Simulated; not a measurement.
# Co2Cl3, a composed functional: a self-consistent calculation at fixed positions

Program: an electronic-structure code (development build), plane waves with its own PAW datasets. The cell is a crystal's, with a point defect. It was generated, and needn't be a real material.

## Input

Lengths are in Å, energies in eV and positions fractional. Keys for the starting density, mixing and convergence are left out.

```yaml
crystal:
  lattice:
    - [5.494648, 3.117151, 0.000309]
    - [-1.814821, 3.088176, -0.034085]
    - [-1.794993, 0.976313, 5.80058]
  atoms:
    - { symbol: Co, position: [0.933865, 0.035003, 0.048216] }
    - { symbol: Co, position: [0.463234, 0.508642, 0.96] }
    - { symbol: Cl, position: [0.602116, 0.18834, 0.716144] }
    - { symbol: Cl, position: [0.391586, 0.807079, 0.311472] }
    - { symbol: Cl, position: [0.875072, 0.369853, 0.251803] }
kpoints:
  mp_grid: { grid: [3, 5, 3], shift: [0.5, 0.5, 0.0] }
magnetization:
  spin_polarized: false
scf:
  occupations: { method: fermi_dirac }
  lower_state_search: "off"
hamiltonian:
  pseudopotentials: { kind: paw }
  xc: { exchange: { slater: 0.4, pbe: 0.6 }, correlation: pbesol }
basis:
  ecutwfc: 420
```

## Result

- Free energy: -13367.7818 eV per cell, -2673.5564 eV per atom (its zero depends on the PAW datasets)
- Energy extrapolated to zero smearing: -13367.5186 eV per cell
- Valence electrons: 55
- k-points at the start of the run: 23
- Spin: not polarised

Electrons near each atom are the smooth valence density's integral over a sphere (radii in Å: Co 1.39, Cl 1.28). The spheres may overlap, only waves up to 11 Å⁻¹ are summed, and the values aren't ionic charges.

| Atom | Electrons |
|---|---|
| Co 1 | 16.37 |
| Co 2 | 15.86 |
| Cl 3 | 6.08 |
| Cl 4 | 6.03 |
| Cl 5 | 6.27 |

Long-wave Fourier components of the smooth valence density, as its integral over the cell times exp(-iG·r), in electrons:

| h k l | d, Å | Re | Im |
|---|---|---|---|
| 1 0 0 | 6.215 | -6.17 | 6.70 |
| 0 0 1 | 5.817 | 26.1 | -6.42 |
| 1 0 -1 | 4.684 | 1.24 | 14.6 |
| 1 0 1 | 3.913 | 1.36 | -7.88 |
| 0 1 0 | 3.441 | -0.08 | -5.13 |
| 0 1 1 | 3.404 | 1.91 | -6.99 |
| 2 0 0 | 3.108 | 21.7 | 18.7 |
| 1 -1 -1 | 3.078 | 18.3 | 6.94 |
| 1 1 0 | 3.056 | 26.9 | 1.17 |
| 2 0 -1 | 2.970 | 7.29 | 13.0 |
| 1 -1 0 | 2.967 | 12.7 | 11.0 |
| 0 0 2 | 2.908 | 12.2 | -0.16 |
| 1 1 1 | 2.902 | 13.6 | 4.01 |
| 1 0 -2 | 2.835 | -5.65 | 11.9 |

This state isn't known to be the ground state.
